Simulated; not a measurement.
# Ni2Mo2, PBE with spin-orbit coupling: a self-consistent calculation at fixed positions

Program: an electronic-structure code (development build), plane waves with its own PAW datasets. The cell is a known structure type with other elements put in, at an estimated volume. It was generated, and needn't be a real material.

## Input

Lengths are in Å, energies in eV and positions fractional. Keys for the starting density, mixing and convergence are left out.

```yaml
crystal:
  lattice:
    - [4.214881, 0.0, 0.0]
    - [0.0, 2.618955, 0.0]
    - [0.0, 0.0, 4.571752]
  atoms:
    - { symbol: Ni, position: [0.25, 0.5, 0.667] }
    - { symbol: Ni, position: [0.75, 0.5, 0.333] }
    - { symbol: Mo, position: [0.25, 0.0, 0.167] }
    - { symbol: Mo, position: [0.75, 0.0, 0.833] }
kpoints:
  mp_grid: { grid: [4, 7, 4], shift: [0.5, 0.5, 0.0] }
magnetization:
  noncollinear: true
  spin_orbit: true
scf:
  occupations: { method: fermi_dirac, width: 0.025 }
hamiltonian:
  pseudopotentials: { kind: paw_fr }
  xc: pbe
basis:
  ecutwfc: 420
```

## Result

- Free energy: -21594.3929 eV per cell, -5398.5982 eV per atom (its zero depends on the PAW datasets)
- Energy extrapolated to zero smearing: -21594.3872 eV per cell
- Valence electrons: 64
- k-points at the start of the run: 24
- Spin: spinor wavefunctions, with every site's spin moment under 0.01 μB

Electrons near each atom are the smooth valence density's integral over a sphere (radii in Å: Ni 1.38, Mo 1.40). The spheres may overlap, only waves up to 11 Å⁻¹ are summed, and the values aren't ionic charges.

| Atom | Electrons |
|---|---|
| Ni 1 | 18.17 |
| Ni 2 | 18.17 |
| Mo 3 | 13.06 |
| Mo 4 | 13.06 |

Long-wave Fourier components of the smooth valence density, as the integral over the cell of the density times exp(-iG·r), in electrons:

| h k l | d, Å | Re | Im |
|---|---|---|---|
| 0 0 1 | 4.572 | -5.12 | 0.00 |
| 1 0 1 | 3.099 | 10.1 | 0.00 |
| 1 0 -1 | 3.099 | -10.1 | 0.00 |
| 0 1 0 | 2.619 | -12.1 | 0.00 |
| 0 0 2 | 2.286 | -17.1 | 0.00 |
| 0 1 1 | 2.272 | 16.8 | 0.00 |
| 0 1 -1 | 2.272 | 16.8 | 0.00 |
| 2 0 0 | 2.107 | -31.2 | 0.00 |
| 1 0 2 | 2.009 | -25.7 | 0.00 |
| 1 0 -2 | 2.009 | 25.7 | 0.00 |
| 1 1 1 | 2.000 | -25.5 | 0.00 |
| 1 1 -1 | 2.000 | 25.5 | 0.00 |
| 1 -1 1 | 2.000 | -25.5 | 0.00 |
| 1 -1 -1 | 2.000 | 25.5 | 0.00 |

This state isn't known to be the ground state.
